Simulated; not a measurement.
# Li4Si2Ba2, r2SCAN: a self-consistent calculation at fixed positions

Program: an electronic-structure code (development build), plane waves with its own PAW datasets. The cell matches entry 7221325 of the Crystallography Open Database, at 0.990 times its volume per atom.

## Input

Lengths are in Å, energies in eV and positions fractional. Keys for the starting density, mixing and convergence are left out.

```yaml
crystal:
  lattice:
    - [4.724237, 0.0, 0.0]
    - [0.0, 6.727552, 0.0]
    - [0.0, 0.0, 6.229215]
  atoms:
    - { symbol: Li, position: [0.0, 0.25, 0.598] }
    - { symbol: Li, position: [0.0, 0.75, 0.598] }
    - { symbol: Li, position: [0.5, 0.25, 0.402] }
    - { symbol: Li, position: [0.5, 0.75, 0.402] }
    - { symbol: Si, position: [0.0, 0.5, 0.302] }
    - { symbol: Si, position: [0.5, 0.0, 0.698] }
    - { symbol: Ba, position: [0.0, 0.0, 0.098] }
    - { symbol: Ba, position: [0.5, 0.5, 0.902] }
kpoints:
  mp_grid: { grid: [4, 3, 3], shift: [0.5, 0.5, 0.0] }
magnetization:
  spin_polarized: false
scf:
  occupations: { method: fermi_dirac, width: 0.0589 }
  lower_state_search: "off"
hamiltonian:
  pseudopotentials: { kind: paw }
  xc: r2scan
basis:
  ecutwfc: 500
```

## Result

- Free energy: -14029.7827 eV per cell, -1753.7228 eV per atom (its zero depends on the PAW datasets)
- Energy extrapolated to zero smearing: -14029.7725 eV per cell
- Valence electrons: 40
- k-points at the start of the run: 8
- Spin: not polarised

Electrons near each atom are the smooth valence density's integral over a sphere (radii in Å: Li 1.40, Si 1.40, Ba 1.40). The spheres may overlap, only waves up to 11 Å⁻¹ are summed, and the values aren't ionic charges.

| Atom | Electrons |
|---|---|
| Li 1 | 2.69 |
| Li 2 | 2.69 |
| Li 3 | 2.69 |
| Li 4 | 2.69 |
| Si 5 | 3.11 |
| Si 6 | 3.11 |
| Ba 7 | 7.36 |
| Ba 8 | 7.36 |

Long-wave Fourier components of the smooth valence density, as the integral over the cell of the density times exp(-iG·r), in electrons:

| h k l | d, Å | Re | Im |
|---|---|---|---|
| 0 0 1 | 6.229 | 1.61 | 0.00 |
| 0 1 1 | 4.571 | 0.00 | -1.89 |
| 0 1 -1 | 4.571 | 0.00 | 1.89 |
| 1 1 0 | 3.866 | 5.95 | 0.00 |
| 1 -1 0 | 3.866 | 5.95 | 0.00 |
| 1 0 1 | 3.764 | 0.00 | -4.54 |
| 1 0 -1 | 3.764 | 0.00 | 4.54 |
| 0 2 0 | 3.364 | 3.45 | 0.00 |
| 1 1 1 | 3.285 | 7.39 | 0.00 |
| 1 1 -1 | 3.285 | 7.39 | 0.00 |
| 1 -1 1 | 3.285 | 7.39 | 0.00 |
| 1 -1 -1 | 3.285 | 7.39 | 0.00 |
| 0 0 2 | 3.115 | 3.17 | 0.00 |
| 0 2 1 | 2.960 | 10.8 | 0.00 |

This state isn't known to be the ground state.
